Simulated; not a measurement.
# Au3LuSi, PBE: a self-consistent calculation at fixed positions

Program: an electronic-structure code (development build), plane waves with its own PAW datasets. The cell is a known structure type with other elements put in, then strained and with its atoms displaced. It was generated, and needn't be a real material.

## Input

Lengths are in Å, energies in eV and positions fractional. Keys for the starting density, mixing and convergence are left out.

```yaml
crystal:
  lattice:
    - [4.50437, -0.321648, -0.041613]
    - [-0.321648, 4.617058, 0.148015]
    - [-0.041613, 0.148015, 4.477427]
  atoms:
    - { symbol: Au, position: [0.995439, 0.500715, 0.499614] }
    - { symbol: Au, position: [0.498613, 0.981002, 0.513495] }
    - { symbol: Au, position: [0.493116, 0.503585, 0.99347] }
    - { symbol: Lu, position: [0.996309, 0.985932, 0.987038] }
    - { symbol: Si, position: [0.488676, 0.492585, 0.487581] }
kpoints:
  mp_grid: { grid: [4, 4, 4], shift: [0.5, 0.0, 0.0] }
magnetization:
  spin_polarized: false
scf:
  occupations: { method: fermi_dirac }
  lower_state_search: "off"
hamiltonian:
  pseudopotentials: { kind: paw }
  xc: pbe
basis:
  ecutwfc: 420
```

## Result

- Free energy: -54816.2019 eV per cell, -10963.2404 eV per atom (its zero depends on the PAW datasets)
- Energy extrapolated to zero smearing: -54816.1595 eV per cell
- Valence electrons: 86
- k-points at the start of the run: 32
- Spin: not polarised

Electrons near each atom are the smooth valence density's integral over a sphere (radii in Å: Au 1.40, Lu 1.40, Si 1.40). The spheres may overlap, only waves up to 11 Å⁻¹ are summed, and the values aren't ionic charges.

| Atom | Electrons |
|---|---|
| Au 1 | 18.18 |
| Au 2 | 18.14 |
| Au 3 | 18.22 |
| Lu 4 | 22.72 |
| Si 5 | 4.95 |

Long-wave Fourier components of the smooth valence density, as its integral over the cell times exp(-iG·r), in electrons:

| h k l | d, Å | Re | Im |
|---|---|---|---|
| 0 1 0 | 4.575 | 2.91 | 3.95 |
| 1 0 0 | 4.471 | 3.12 | -0.04 |
| 0 0 1 | 4.470 | 3.10 | 3.35 |
| 1 -1 0 | 3.447 | 6.89 | 0.70 |
| 0 1 1 | 3.304 | 6.47 | 2.56 |
| 1 0 -1 | 3.180 | 6.52 | -0.26 |
| 1 0 1 | 3.143 | 6.46 | -0.28 |
| 0 1 -1 | 3.101 | 6.79 | -1.71 |
| 1 1 0 | 2.996 | 6.40 | 0.50 |
| 1 -1 -1 | 2.808 | 48.3 | -2.04 |
| 1 -1 1 | 2.658 | 46.0 | -0.39 |
| 1 1 1 | 2.528 | 43.8 | 4.10 |
| 1 1 -1 | 2.451 | 42.5 | 2.46 |
| 0 2 0 | 2.288 | 39.9 | 4.10 |

This state isn't known to be the ground state.
